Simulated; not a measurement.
# K2Nb2Se8H4, PBE: a self-consistent calculation at fixed positions

Program: an electronic-structure code (development build), plane waves with its own PAW datasets. The cell is a known structure type with other elements put in, then strained and with its atoms displaced. It was generated, and needn't be a real material.

## Input

Lengths are in Å, energies in eV and positions fractional. Keys for the starting density, mixing and convergence are left out.

```yaml
crystal:
  lattice:
    - [-7.284206, -0.056857, 0.038846]
    - [-0.02857, -0.012997, 5.449462]
    - [0.055577, 8.968448, 2.703017]
  atoms:
    - { symbol: K, position: [0.760163, 0.458711, 0.359373] }
    - { symbol: K, position: [0.238726, 0.814365, 0.640314] }
    - { symbol: Nb, position: [0.753897, 0.996059, 0.785857] }
    - { symbol: Nb, position: [0.252399, 0.794418, 0.216388] }
    - { symbol: Se, position: [0.749173, 0.664127, 0.996556] }
    - { symbol: Se, position: [0.241576, 0.63684, 0.009752] }
    - { symbol: H, position: [0.741881, 0.465514, 0.787649] }
    - { symbol: H, position: [0.260962, 0.26349, 0.216558] }
    - { symbol: Se, position: [0.997486, 0.242941, 0.781582] }
    - { symbol: Se, position: [0.980809, 0.041113, 0.213483] }
    - { symbol: Se, position: [0.4984, 0.251412, 0.784516] }
    - { symbol: Se, position: [0.512714, 0.029056, 0.209381] }
    - { symbol: H, position: [0.995205, 0.906456, 0.998163] }
    - { symbol: H, position: [0.491535, 0.909167, 0.000871] }
    - { symbol: Se, position: [0.745588, 0.857018, 0.573218] }
    - { symbol: Se, position: [0.244391, 0.428122, 0.420094] }
kpoints:
  mp_grid: { grid: [3, 4, 2], shift: [0.0, 0.5, 0.5] }
magnetization:
  spin_polarized: false
scf:
  occupations: { method: fermi_dirac }
  lower_state_search: "off"
hamiltonian:
  pseudopotentials: { kind: paw }
  xc: pbe
basis:
  ecutwfc: 420
```

## Result

- Free energy: -55998.4697 eV per cell, -3499.9044 eV per atom (its zero depends on the PAW datasets)
- Energy extrapolated to zero smearing: -55998.4689 eV per cell
- Valence electrons: 176
- k-points at the start of the run: 12
- Spin: not polarised

Electrons near each atom are the smooth valence density's integral over a sphere (radii in Å: K 1.40, Nb 1.40, Se 1.40, H 0.66). The spheres may overlap, only waves up to 11 Å⁻¹ are summed, and the values aren't ionic charges.

| Atom | Electrons |
|---|---|
| K 1 | 7.82 |
| K 2 | 7.81 |
| Nb 3 | 11.94 |
| Nb 4 | 11.74 |
| Se 5 | 15.15 |
| Se 6 | 15.07 |
| H 7 | 0.43 |
| H 8 | 0.43 |
| Se 9 | 15.20 |
| Se 10 | 15.03 |
| Se 11 | 15.10 |
| Se 12 | 15.10 |
| H 13 | 0.44 |
| H 14 | 0.44 |
| Se 15 | 15.13 |
| Se 16 | 15.12 |

Long-wave Fourier components of the smooth valence density, as its integral over the cell times exp(-iG·r), in electrons:

| h k l | d, Å | Re | Im |
|---|---|---|---|
| 0 0 1 | 8.974 | 14.0 | -0.97 |
| 1 0 0 | 7.283 | 1.85 | 3.10 |
| 1 0 -1 | 5.699 | 22.0 | 0.60 |
| 1 0 1 | 5.613 | -23.2 | 0.56 |
| 0 1 0 | 5.221 | 16.9 | 8.01 |
| 0 1 1 | 5.207 | 16.4 | 8.97 |
| 0 0 2 | 4.487 | -25.4 | -1.78 |
| 1 1 0 | 4.273 | -1.66 | 20.8 |
| 1 1 1 | 4.247 | 0.34 | -13.6 |
| 1 -1 -1 | 4.225 | -2.85 | -18.5 |
| 1 -1 0 | 4.214 | 0.52 | 22.1 |
| 0 1 -1 | 4.038 | -14.7 | 11.7 |
| 0 1 2 | 4.019 | -14.7 | 12.1 |
| 1 0 -2 | 3.847 | 0.02 | -2.09 |

This state isn't known to be the ground state.
